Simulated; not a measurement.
# B2, r2SCAN: a self-consistent calculation at fixed positions

Program: an electronic-structure code (development build), plane waves with its own PAW datasets. The cell is a crystal's, with a point defect. It was generated, and needn't be a real material.

## Input

Lengths are in Å, energies in eV and positions fractional. Keys for the starting density, mixing and convergence are left out.

```yaml
crystal:
  lattice:
    - [1.651317, 2.832016, 0.015622]
    - [-1.637173, 2.82385, 0.007998]
    - [0.00877, 0.015689, 3.750382]
  atoms:
    - { symbol: B, position: [0.33324, 0.341329, 0.519568] }
    - { symbol: B, position: [0.64245, 0.667247, 0.498863] }
kpoints:
  mp_grid: { grid: [6, 6, 5], shift: [0.5, 0.0, 0.0] }
magnetization:
  spin_polarized: false
scf:
  occupations: { method: methfessel_paxton, width: 0.2743 }
  lower_state_search: "off"
hamiltonian:
  pseudopotentials: { kind: paw }
  xc: r2scan
basis:
  ecutwfc: 500
```

## Result

- Free energy: -309.6701 eV per cell, -154.8351 eV per atom (its zero depends on the PAW datasets)
- Energy extrapolated to zero smearing: -309.6680 eV per cell
- Valence electrons: 6
- k-points at the start of the run: 90
- Spin: not polarised

Electrons near each atom are the smooth valence density's integral over a sphere (radii in Å: B 1.15). The spheres may overlap, only waves up to 11 Å⁻¹ are summed, and the values aren't ionic charges.

| Atom | Electrons |
|---|---|
| B 1 | 2.55 |
| B 2 | 2.55 |

Long-wave Fourier components of the smooth valence density, as its integral over the cell times exp(-iG·r), in electrons:

| h k l | d, Å | Re | Im |
|---|---|---|---|
| 0 0 1 | 3.750 | -3.59 | 0.21 |
| 1 0 0 | 2.849 | -1.22 | -0.09 |
| 0 1 0 | 2.837 | -1.10 | 0.03 |
| 1 1 0 | 2.828 | -0.82 | -0.04 |
| 1 0 1 | 2.278 | 0.88 | 0.02 |
| 1 1 1 | 2.267 | 0.47 | 0.00 |
| 0 1 1 | 2.263 | 0.77 | -0.07 |
| 0 1 -1 | 2.262 | 0.67 | 0.02 |
| 1 0 -1 | 2.260 | 0.75 | 0.10 |
| 1 1 -1 | 2.249 | 0.56 | 0.06 |
| 0 0 2 | 1.875 | 1.11 | -0.13 |
| 1 -1 0 | 1.644 | 0.10 | 0.01 |
| 2 1 0 | 1.639 | -0.03 | 0.00 |
| 1 2 0 | 1.632 | -0.08 | 0.00 |

This state isn't known to be the ground state.
